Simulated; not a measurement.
# PbCoTeO6, a composed functional: a self-consistent calculation at fixed positions

Program: an electronic-structure code (development build), plane waves with its own PAW datasets. The cell is a crystal's, with a point defect. It was generated, and needn't be a real material.

## Input

Lengths are in Å, energies in eV and positions fractional. Keys for the starting density, mixing and convergence are left out.

```yaml
crystal:
  lattice:
    - [-2.843484, 2.841605, 4.024231]
    - [2.830885, -2.842743, 4.016124]
    - [2.858168, 2.857427, -4.025036]
  atoms:
    - { symbol: Pb, position: [0.754505, 0.251287, 0.505097] }
    - { symbol: Co, position: [0.995663, 0.012264, 0.002] }
    - { symbol: Te, position: [0.507632, 0.487889, 0.008724] }
    - { symbol: O, position: [0.262436, 0.236898, 0.518869] }
    - { symbol: O, position: [0.2566, 0.751438, 0.003822] }
    - { symbol: O, position: [0.716502, 0.721718, 0.442328] }
    - { symbol: O, position: [0.704575, 0.274668, 0.985061] }
    - { symbol: O, position: [0.24562, 0.247057, 0.985133] }
    - { symbol: O, position: [0.741703, 0.739086, 0.011067] }
kpoints:
  mp_grid: { grid: [4, 4, 5], shift: [0.5, 0.5, 0.0] }
magnetization:
  spin_polarized: false
scf:
  occupations: { method: fermi_dirac }
  lower_state_search: "off"
hamiltonian:
  pseudopotentials: { kind: paw }
  xc: { exchange: { rpw86: 0.27, pbe: 0.73 }, correlation: lda }
total_charge: 2
basis:
  ecutwfc: 420
```

## Result

- Free energy: -27702.6820 eV per cell, -3078.0758 eV per atom (its zero depends on the PAW datasets)
- Energy extrapolated to zero smearing: -27702.4433 eV per cell
- Valence electrons: 81
- k-points at the start of the run: 40
- Spin: not polarised

Electrons near each atom are the smooth valence density's integral over a sphere (radii in Å: Pb 1.40, Co 1.39, Te 1.40, O 0.95). The spheres may overlap, only waves up to 11 Å⁻¹ are summed, and the values aren't ionic charges.

| Atom | Electrons |
|---|---|
| Pb 1 | 11.56 |
| Co 2 | 15.95 |
| Te 3 | 15.91 |
| O 4 | 5.48 |
| O 5 | 5.42 |
| O 6 | 5.68 |
| O 7 | 5.84 |
| O 8 | 5.55 |
| O 9 | 5.51 |

Long-wave Fourier components of the smooth valence density, as its integral over the cell times exp(-iG·r), in electrons:

| h k l | d, Å | Re | Im |
|---|---|---|---|
| 1 0 -1 | 4.651 | -0.65 | -9.61 |
| 0 1 -1 | 4.650 | -2.29 | 7.58 |
| 1 0 0 | 4.649 | -0.65 | 10.8 |
| 0 1 0 | 4.637 | 0.82 | -12.1 |
| 0 0 1 | 4.037 | 25.9 | -1.23 |
| 1 1 -1 | 4.020 | 25.6 | 0.52 |
| 1 -1 0 | 4.016 | 25.8 | -2.48 |
| 1 1 -2 | 2.852 | 19.8 | 0.77 |
| 1 -1 1 | 2.849 | 20.1 | -3.26 |
| 1 1 0 | 2.845 | 19.5 | -2.66 |
| 1 -1 -1 | 2.845 | 19.5 | 0.88 |
| 2 0 -1 | 2.844 | 19.7 | -2.00 |
| 0 2 -1 | 2.838 | 19.2 | 2.42 |
| 0 1 -2 | 2.434 | 4.19 | -8.04 |

This state isn't known to be the ground state.
